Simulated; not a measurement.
# Bi2IO4Sm, PBE +U: a self-consistent calculation at fixed positions

Program: an electronic-structure code (development build), plane waves with its own PAW datasets. The cell is a known structure type with other elements put in, at an estimated volume. It was generated, and needn't be a real material.

## Input

Lengths are in Å, energies in eV and positions fractional. Keys for the starting density, mixing and convergence are left out.

```yaml
crystal:
  lattice:
    - [3.89538462, 0.0, 0.0]
    - [0.0, 3.89538462, 0.0]
    - [0.0, 0.0, 9.60340446]
  atoms:
    - { symbol: Bi, position: [0.5, 0.5, 0.7428], spin: 0.0 }
    - { symbol: Bi, position: [0.5, 0.5, 0.2572], spin: 0.0 }
    - { symbol: I, position: [0.0, 0.0, 0.5], spin: 0.0 }
    - { symbol: O, position: [0.5, 0.0, 0.86], spin: 0.0 }
    - { symbol: O, position: [0.0, 0.5, 0.86], spin: 0.0 }
    - { symbol: O, position: [0.5, 0.0, 0.14], spin: 0.0 }
    - { symbol: O, position: [0.0, 0.5, 0.14], spin: 0.0 }
    - { symbol: Sm, position: [0.0, 0.0, 0.0], spin: 5.0 }
kpoints:
  mp_grid: { grid: [5, 5, 2], shift: [0.0, 0.0, 0.0] }
magnetization:
  spin_polarized: true
scf:
  occupations: { method: fermi_dirac, width: 0.0125 }
hamiltonian:
  pseudopotentials: { kind: paw }
  xc: pbe
  hubbard:
    projectors: all-electron-ortho-atomic
    sites: [{ species: Sm, l: f, u_eff: 6.83 }]
basis:
  ecutwfc: 420
```

## Result

- Free energy: -42823.5281 eV per cell, -5352.9410 eV per atom (its zero depends on the PAW datasets)
- Energy extrapolated to zero smearing: -42823.5281 eV per cell
- Valence electrons: 87
- k-points at the start of the run: 26 (the crystal's symmetry wasn't imposed)
- Spin: collinear
- Total spin moment of the cell: about 5.0 μB

Electrons near each atom are the smooth valence density's integral over a sphere (radii in Å: Bi 1.40, I 1.40, O 0.95, Sm 1.40). The spheres may overlap, only waves up to 11 Å⁻¹ are summed, and the values aren't ionic charges. The spin moments are the program's own, from other spheres that don't overlap.

| Atom | Electrons | Spin moment, μB |
|---|---|---|
| Bi 1 | 12.72 | 0.00 |
| Bi 2 | 12.72 | 0.00 |
| I 3 | 15.13 | 0.00 |
| O 4 | 5.71 | -0.01 |
| O 5 | 5.71 | -0.01 |
| O 6 | 5.71 | -0.01 |
| O 7 | 5.71 | -0.01 |
| Sm 8 | 13.76 | 4.88 |

Eigenvalues of the Hubbard occupation matrices (spin up; spin down):

- Sm 8 4f: 0.01 0.04 1.00 1.00 1.00 1.00 1.00; 0.00 0.01 0.01 0.01 0.01 0.01 0.03

Long-wave Fourier components of the smooth valence density, as its integral over the cell times exp(-iG·r), in electrons:

| h k l | d, Å | Re | Im |
|---|---|---|---|
| 0 0 1 | 9.603 | 12.5 | 0.00 |
| 0 0 2 | 4.802 | -0.62 | 0.00 |
| 0 1 0 | 3.895 | 3.41 | 0.00 |
| 1 0 0 | 3.895 | 3.41 | 0.00 |
| 0 1 1 | 3.610 | -0.58 | 0.00 |
| 0 1 -1 | 3.610 | -0.59 | 0.00 |
| 1 0 1 | 3.610 | -0.58 | 0.00 |
| 1 0 -1 | 3.610 | -0.58 | 0.00 |
| 0 0 3 | 3.201 | -15.7 | 0.00 |
| 0 1 2 | 3.025 | 34.7 | 0.00 |
| 0 1 -2 | 3.025 | 34.7 | 0.00 |
| 1 0 2 | 3.025 | 34.7 | 0.00 |
| 1 0 -2 | 3.025 | 34.7 | 0.00 |
| 1 1 0 | 2.755 | 14.4 | 0.00 |

This state isn't known to be the ground state. An open f shell has many self-consistent states, and a run often ends in a higher one.
